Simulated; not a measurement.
# Cs2AgSn6, a composed functional: a self-consistent calculation at fixed positions

Program: an electronic-structure code (development build), plane waves with its own PAW datasets. The cell is a known structure type with other elements put in, then strained and with its atoms displaced. It was generated, and needn't be a real material.

## Input

Lengths are in Å, energies in eV and positions fractional. Keys for the starting density, mixing and convergence are left out.

```yaml
crystal:
  lattice:
    - [-0.000277, 5.094727, 5.124406]
    - [4.924267, -0.103181, 5.22731]
    - [4.865897, 5.139261, -0.044811]
  atoms:
    - { symbol: Cs, position: [0.244827, 0.249117, 0.254367] }
    - { symbol: Cs, position: [0.753738, 0.752649, 0.751098] }
    - { symbol: Ag, position: [0.009546, 0.995137, 0.994108] }
    - { symbol: Sn, position: [0.764233, 0.238197, 0.233742] }
    - { symbol: Sn, position: [0.239914, 0.759742, 0.23727] }
    - { symbol: Sn, position: [0.239644, 0.760105, 0.764293] }
    - { symbol: Sn, position: [0.753813, 0.245126, 0.759727] }
    - { symbol: Sn, position: [0.236294, 0.238541, 0.759029] }
    - { symbol: Sn, position: [0.760485, 0.759329, 0.240958] }
kpoints:
  mp_grid: { grid: [2, 2, 2], shift: [0, 0, 0] }
magnetization:
  spin_polarized: false
scf:
  occupations: { method: fermi_dirac }
hamiltonian:
  pseudopotentials: { kind: paw }
  xc:
    exchange: pbe
    correlation: pbe
    exx: { coeff: 0.482, omega: 0.196 }
basis:
  ecutwfc: 420
```

## Result

The hybrid ran on the mesh above. Its free energy and density were then corrected to a 3×3×3 mesh, by adding the change that a PBE run showed between the two meshes.

- Free energy: -55143.8594 eV per cell, -6127.0955 eV per atom (its zero depends on the PAW datasets)
- Valence electrons: 121
- k-points at the start of the run: 8
- Spin: not polarised

Electrons near each atom are the smooth valence density's integral over a sphere (radii in Å: Cs 1.40, Ag 1.40, Sn 1.40). The spheres may overlap, only waves up to 11 Å⁻¹ are summed, and the values aren't ionic charges.

| Atom | Electrons |
|---|---|
| Cs 1 | 6.78 |
| Cs 2 | 6.78 |
| Ag 3 | 19.12 |
| Sn 4 | 12.24 |
| Sn 5 | 12.20 |
| Sn 6 | 12.31 |
| Sn 7 | 12.15 |
| Sn 8 | 12.20 |
| Sn 9 | 12.16 |

Long-wave Fourier components of the smooth valence density, as its integral over the cell times exp(-iG·r), in electrons:

| h k l | d, Å | Re | Im |
|---|---|---|---|
| 0 1 0 | 5.967 | 21.3 | 0.52 |
| 0 0 1 | 5.875 | 21.9 | 0.65 |
| 1 0 0 | 5.814 | 21.7 | -0.99 |
| 1 1 1 | 5.813 | 22.0 | 0.17 |
| 1 1 0 | 5.196 | 27.2 | -0.90 |
| 1 0 1 | 5.167 | 27.1 | -0.78 |
| 0 1 1 | 4.895 | 27.0 | 1.11 |
| 0 1 -1 | 3.717 | 4.10 | 0.33 |
| 2 1 1 | 3.613 | 3.99 | -2.22 |
| 1 2 1 | 3.583 | 3.97 | -0.20 |
| 1 -1 0 | 3.574 | 3.77 | -1.46 |
| 1 0 -1 | 3.543 | 3.88 | -0.86 |
| 1 1 2 | 3.533 | 3.96 | 0.14 |
| 1 2 0 | 3.152 | 11.1 | -0.07 |

This state isn't known to be the ground state.
